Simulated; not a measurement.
# Li2, r2SCAN: a self-consistent calculation at fixed positions

Program: an electronic-structure code (development build), plane waves with its own PAW datasets. The system is an isolated atom, molecule or cluster in a periodic box.

## Input

Lengths are in Å, energies in eV and positions fractional. Keys for the starting density, mixing and convergence are left out.

```yaml
crystal:
  lattice:
    - [12.686972, 0.0, 0.0]
    - [0.0, 13.933763, 0.0]
    - [0.0, 0.0, 12.164828]
  atoms:
    - { symbol: Li, position: [0.679949, 0.281587, 0.631468] }
    - { symbol: Li, position: [0.453423, 0.429963, 0.651039] }
kpoints:
  mp_grid: { grid: [1, 1, 1], shift: [0.0, 0.0, 0.0] }
magnetization:
  spin_polarized: false
scf:
  occupations: { method: fermi_dirac }
  lower_state_search: "off"
hamiltonian:
  pseudopotentials: { kind: paw }
  xc: r2scan
basis:
  ecutwfc: 500
```

## Result

- Free energy: -407.6407 eV per cell, -203.8204 eV per atom (its zero depends on the PAW datasets)
- Energy extrapolated to zero smearing: -407.6364 eV per cell
- Valence electrons: 6
- k-points at the start of the run: 1
- Spin: not polarised

Electrons near each atom are the smooth valence density's integral over a sphere (radii in Å: Li 1.40). The spheres may overlap, only waves up to 11 Å⁻¹ are summed, and the values aren't ionic charges.

| Atom | Electrons |
|---|---|
| Li 1 | 2.20 |
| Li 2 | 2.20 |

Long-wave Fourier components of the smooth valence density, as its integral over the cell times exp(-iG·r), in electrons:

| h k l | d, Å | Re | Im |
|---|---|---|---|
| 0 1 0 | 13.934 | -3.18 | -4.06 |
| 1 0 0 | 12.687 | -4.06 | 1.81 |
| 0 0 1 | 12.165 | -3.51 | 4.31 |
| 1 1 0 | 9.381 | 4.58 | 2.43 |
| 1 -1 0 | 9.381 | 0.60 | -2.41 |
| 0 1 1 | 9.164 | 4.68 | 0.09 |
| 0 1 -1 | 9.164 | -1.09 | 4.81 |
| 1 0 1 | 8.781 | 1.13 | -4.17 |
| 1 0 -1 | 8.781 | 3.53 | 1.79 |
| 1 1 1 | 7.429 | -4.56 | 1.93 |
| 1 1 -1 | 7.429 | -0.94 | -4.73 |
| 1 -1 1 | 7.429 | 1.52 | 2.04 |
| 1 -1 -1 | 7.429 | -1.85 | 0.86 |
| 0 2 0 | 6.967 | -0.76 | 3.08 |

This state isn't known to be the ground state.
